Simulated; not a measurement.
# S2CrCu, a composed functional: a self-consistent calculation at fixed positions

Program: an electronic-structure code (development build), plane waves with its own PAW datasets. The cell is a known structure type with other elements put in, at an estimated volume. It was generated, and needn't be a real material.

## Input

Lengths are in Å, energies in eV and positions fractional. Keys for the starting density, mixing and convergence are left out.

```yaml
crystal:
  lattice:
    - [3.490853, 0.0, 0.0]
    - [-1.745426, 3.023168, 0.0]
    - [-1.745426, 1.007723, 6.131471]
  atoms:
    - { symbol: S, position: [0.261, 0.739, 0.783] }
    - { symbol: Cr, position: [0.0, 0.0, 0.0] }
    - { symbol: Cu, position: [0.144, 0.856, 0.432] }
    - { symbol: S, position: [0.739, 0.261, 0.217] }
kpoints:
  mp_grid: { grid: [6, 6, 3], shift: [0.0, 0.0, 0.0] }
magnetization:
  spin_polarized: false
scf:
  occupations: { method: methfessel_paxton, width: 0.2502 }
  lower_state_search: "off"
hamiltonian:
  pseudopotentials: { kind: paw }
  xc: { exchange: { rpw86: 0.75, pbe: 0.25 }, correlation: lda }
basis:
  ecutwfc: 420
```

## Result

- Free energy: -11958.7494 eV per cell, -2989.6873 eV per atom (its zero depends on the PAW datasets)
- Energy extrapolated to zero smearing: -11958.7422 eV per cell
- Valence electrons: 45
- k-points at the start of the run: 34
- Spin: not polarised

Electrons near each atom are the smooth valence density's integral over a sphere (radii in Å: S 1.32, Cr 1.40, Cu 1.40). The spheres may overlap, only waves up to 11 Å⁻¹ are summed, and the values aren't ionic charges.

| Atom | Electrons |
|---|---|
| S 1 | 5.55 |
| Cr 2 | 13.49 |
| Cu 3 | 18.71 |
| S 4 | 5.62 |

Long-wave Fourier components of the smooth valence density, as its integral over the cell times exp(-iG·r), in electrons:

| h k l | d, Å | Re | Im |
|---|---|---|---|
| 0 0 1 | 6.131 | -1.54 | -7.26 |
| 0 0 2 | 3.066 | 14.1 | 11.1 |
| 1 0 0 | 2.983 | 18.0 | -11.4 |
| 1 -1 -1 | 2.983 | 18.0 | 11.4 |
| 0 1 0 | 2.983 | 18.0 | 11.4 |
| 0 1 1 | 2.872 | 0.84 | -13.9 |
| 1 0 -1 | 2.872 | 0.84 | 13.9 |
| 1 -1 0 | 2.872 | 0.84 | -13.9 |
| 0 1 -1 | 2.526 | 0.00 | -6.14 |
| 1 0 1 | 2.526 | 0.00 | 6.14 |
| 1 -1 -2 | 2.526 | 0.00 | -6.14 |
| 1 0 -2 | 2.336 | 4.30 | -12.5 |
| 1 -1 1 | 2.336 | 4.30 | 12.5 |
| 0 1 2 | 2.336 | 4.30 | 12.5 |

This state isn't known to be the ground state.
